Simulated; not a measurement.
# CaMgC2O6, RPBE: a self-consistent calculation at fixed positions

Program: an electronic-structure code (development build), plane waves with its own PAW datasets. The cell matches entry 9001011 of the Crystallography Open Database, at 1.015 times its volume per atom.

## Input

Lengths are in Å, energies in eV and positions fractional. Keys for the starting density, mixing and convergence are left out.

```yaml
crystal:
  lattice:
    - [2.42304769, 1.39894478, 5.43512688]
    - [-2.42304769, 1.39894478, 5.43512688]
    - [0.0, -2.79788957, 5.43512688]
  atoms:
    - { symbol: Ca, position: [0.0, 0.0, 0.0] }
    - { symbol: Mg, position: [0.5, 0.5, 0.5] }
    - { symbol: C, position: [0.24327, 0.24327, 0.24327] }
    - { symbol: C, position: [0.75673, 0.75673, 0.75673] }
    - { symbol: O, position: [0.4889, 0.9623, 0.2817] }
    - { symbol: O, position: [0.2817, 0.4889, 0.9623] }
    - { symbol: O, position: [0.9623, 0.2817, 0.4889] }
    - { symbol: O, position: [0.5111, 0.0377, 0.7183] }
    - { symbol: O, position: [0.7183, 0.5111, 0.0377] }
    - { symbol: O, position: [0.0377, 0.7183, 0.5111] }
kpoints:
  mp_grid: { grid: [5, 5, 5], shift: [0.5, 0.5, 0.5] }
magnetization:
  spin_polarized: false
scf:
  occupations: { method: fermi_dirac }
  lower_state_search: "off"
hamiltonian:
  pseudopotentials: { kind: paw }
  xc: rpbe
basis:
  ecutwfc: 420
```

## Result

- Free energy: -7674.1431 eV per cell, -767.4143 eV per atom (its zero depends on the PAW datasets)
- Energy extrapolated to zero smearing: -7674.1431 eV per cell
- Valence electrons: 64
- k-points at the start of the run: 23
- Spin: not polarised

Electrons near each atom are the smooth valence density's integral over a sphere (radii in Å: Ca 1.40, Mg 1.40, C 1.06, O 0.95). The spheres may overlap, only waves up to 11 Å⁻¹ are summed, and the values aren't ionic charges.

| Atom | Electrons |
|---|---|
| Ca 1 | 8.45 |
| Mg 2 | 9.39 |
| C 3 | 5.98 |
| C 4 | 5.98 |
| O 5 | 6.01 |
| O 6 | 6.01 |
| O 7 | 6.01 |
| O 8 | 6.01 |
| O 9 | 6.01 |
| O 10 | 6.01 |

Long-wave Fourier components of the smooth valence density, as its integral over the cell times exp(-iG·r), in electrons:

| h k l | d, Å | Re | Im |
|---|---|---|---|
| 1 1 1 | 5.435 | -5.07 | 0.00 |
| 1 0 0 | 4.064 | -3.10 | 0.00 |
| 0 0 1 | 4.064 | -3.10 | 0.00 |
| 0 1 0 | 4.064 | -3.10 | 0.00 |
| 1 0 1 | 3.731 | 1.50 | 0.00 |
| 1 1 0 | 3.731 | 1.50 | 0.00 |
| 0 1 1 | 3.731 | 1.50 | 0.00 |
| 1 1 2 | 2.924 | 23.7 | 0.00 |
| 2 1 1 | 2.924 | 23.7 | 0.00 |
| 1 2 1 | 2.924 | 23.7 | 0.00 |
| 2 2 2 | 2.718 | -16.3 | 0.00 |
| 2 1 2 | 2.575 | 2.14 | 0.00 |
| 2 2 1 | 2.575 | 2.14 | 0.00 |
| 1 2 2 | 2.575 | 2.14 | 0.00 |

This state isn't known to be the ground state.
